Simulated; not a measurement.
# BaHBGa, a composed functional: a self-consistent calculation at fixed positions

Program: an electronic-structure code (development build), plane waves with its own PAW datasets. The cell is a known structure type with other elements put in, at an estimated volume. It was generated, and needn't be a real material.

## Input

Lengths are in Å, energies in eV and positions fractional. Keys for the starting density, mixing and convergence are left out.

```yaml
crystal:
  lattice:
    - [4.132533, 0.0, 0.0]
    - [-2.066267, 3.578881, 0.0]
    - [0.0, 0.0, 5.063278]
  atoms:
    - { symbol: Ba, position: [0.0, 0.0, 0.0] }
    - { symbol: H, position: [0.6667, 0.3333, 0.8759] }
    - { symbol: B, position: [0.3333, 0.6667, 0.4555] }
    - { symbol: Ga, position: [0.6667, 0.3333, 0.5423] }
kpoints:
  mp_grid: { grid: [4, 4, 2], shift: [0, 0, 0] }
magnetization:
  spin_polarized: false
scf:
  occupations: { method: fermi_dirac, width: 0.0128 }
hamiltonian:
  pseudopotentials: { kind: paw }
  xc:
    exchange: pbe
    correlation: pbe
    exx: [{ coeff: 0.286, omega: 1.078 }, { coeff: 0.042 }]
basis:
  ecutwfc: 420
```

## Result

The hybrid ran on the mesh above. Its free energy and density were then corrected to a 5×5×4 mesh, by adding the change that a PBE run showed between the two meshes.

- Free energy: -9908.4797 eV per cell, -2477.1199 eV per atom (its zero depends on the PAW datasets)
- Valence electrons: 27
- k-points at the start of the run: 14
- Spin: not polarised

Electrons near each atom are the smooth valence density's integral over a sphere (radii in Å: Ba 1.40, H 0.66, B 1.15, Ga 1.40). The spheres may overlap, only waves up to 11 Å⁻¹ are summed, and the values aren't ionic charges.

| Atom | Electrons |
|---|---|
| Ba 1 | 7.43 |
| H 2 | 0.71 |
| B 3 | 2.32 |
| Ga 4 | 12.10 |

Long-wave Fourier components of the smooth valence density, as its integral over the cell times exp(-iG·r), in electrons:

| h k l | d, Å | Re | Im |
|---|---|---|---|
| 0 0 1 | 5.063 | -5.91 | 2.90 |
| 1 0 0 | 3.579 | -1.68 | 7.77 |
| 0 1 0 | 3.579 | -1.68 | -7.77 |
| 1 -1 0 | 3.579 | -1.70 | -7.76 |
| 0 1 1 | 2.922 | 10.7 | 4.72 |
| 0 1 -1 | 2.922 | 5.09 | 7.21 |
| 1 0 1 | 2.922 | 5.09 | -7.21 |
| 1 0 -1 | 2.922 | 10.7 | -4.72 |
| 1 -1 1 | 2.922 | 10.7 | 4.71 |
| 1 -1 -1 | 2.922 | 5.11 | 7.20 |
| 0 0 2 | 2.532 | 10.1 | -2.98 |
| 0 1 2 | 2.067 | -4.94 | -3.60 |
| 0 1 -2 | 2.067 | 0.80 | -6.48 |
| 1 0 2 | 2.067 | 0.80 | 6.48 |

This state isn't known to be the ground state.
